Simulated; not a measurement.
# Lu4Pb8, PBE: a self-consistent calculation at fixed positions

Program: an electronic-structure code (development build), plane waves with its own PAW datasets. The cell is strained, with displaced atoms. It was generated, and needn't be a real material.

## Input

Lengths are in Å, energies in eV and positions fractional. Keys for the starting density, mixing and convergence are left out.

```yaml
crystal:
  lattice:
    - [-1.838229, 1.862813, 6.509096]
    - [7.374072, -0.026823, 0.013552]
    - [-0.026823, 7.394596, 0.008427]
  atoms:
    - { symbol: Lu, position: [0.023256, 0.005232, 0.987291] }
    - { symbol: Lu, position: [0.015751, 0.515559, 0.007519] }
    - { symbol: Lu, position: [0.007386, 0.025755, 0.493653] }
    - { symbol: Lu, position: [0.043834, 0.498697, 0.469978] }
    - { symbol: Pb, position: [0.67911, 0.159887, 0.828489] }
    - { symbol: Pb, position: [0.670602, 0.671177, 0.805153] }
    - { symbol: Pb, position: [0.661711, 0.173256, 0.358789] }
    - { symbol: Pb, position: [0.689267, 0.670346, 0.324185] }
    - { symbol: Pb, position: [0.333271, 0.356774, 0.68623] }
    - { symbol: Pb, position: [0.323907, 0.870013, 0.652197] }
    - { symbol: Pb, position: [0.324221, 0.348514, 0.16324] }
    - { symbol: Pb, position: [0.322461, 0.815696, 0.170198] }
kpoints:
  mp_grid: { grid: [3, 3, 3], shift: [0.0, 0.5, 0.5] }
magnetization:
  spin_polarized: false
scf:
  occupations: { method: fermi_dirac }
  lower_state_search: "off"
hamiltonian:
  pseudopotentials: { kind: paw }
  xc: pbe
basis:
  ecutwfc: 420
```

## Result

- Free energy: -154181.6871 eV per cell, -12848.4739 eV per atom (its zero depends on the PAW datasets)
- Energy extrapolated to zero smearing: -154181.5268 eV per cell
- Valence electrons: 212
- k-points at the start of the run: 14
- Spin: not polarised

Electrons near each atom are the smooth valence density's integral over a sphere (radii in Å: Lu 1.40, Pb 1.40). The spheres may overlap, only waves up to 11 Å⁻¹ are summed, and the values aren't ionic charges.

| Atom | Electrons |
|---|---|
| Lu 1 | 22.75 |
| Lu 2 | 22.78 |
| Lu 3 | 22.77 |
| Lu 4 | 22.81 |
| Pb 5 | 12.00 |
| Pb 6 | 11.99 |
| Pb 7 | 12.01 |
| Pb 8 | 12.01 |
| Pb 9 | 12.06 |
| Pb 10 | 12.06 |
| Pb 11 | 12.08 |
| Pb 12 | 12.07 |

Long-wave Fourier components of the smooth valence density, as its integral over the cell times exp(-iG·r), in electrons:

| h k l | d, Å | Re | Im |
|---|---|---|---|
| 0 0 1 | 7.109 | -2.58 | -2.55 |
| 0 1 0 | 7.102 | -1.09 | -1.48 |
| 1 0 0 | 6.510 | 45.5 | -12.7 |
| 1 0 1 | 5.635 | -0.39 | -7.36 |
| 1 -1 0 | 5.610 | 0.84 | 6.09 |
| 0 1 1 | 5.202 | -0.03 | 13.1 |
| 0 1 -1 | 4.863 | -5.28 | -3.66 |
| 1 -1 1 | 4.860 | 2.80 | 0.13 |
| 1 1 0 | 4.261 | 0.47 | 3.63 |
| 1 0 -1 | 4.253 | 4.60 | 3.93 |
| 1 1 1 | 4.073 | 1.30 | 5.57 |
| 1 -1 -1 | 4.056 | 0.02 | -12.9 |
| 1 0 2 | 3.559 | 38.9 | -1.05 |
| 0 0 2 | 3.554 | 36.6 | 8.38 |

This state isn't known to be the ground state.
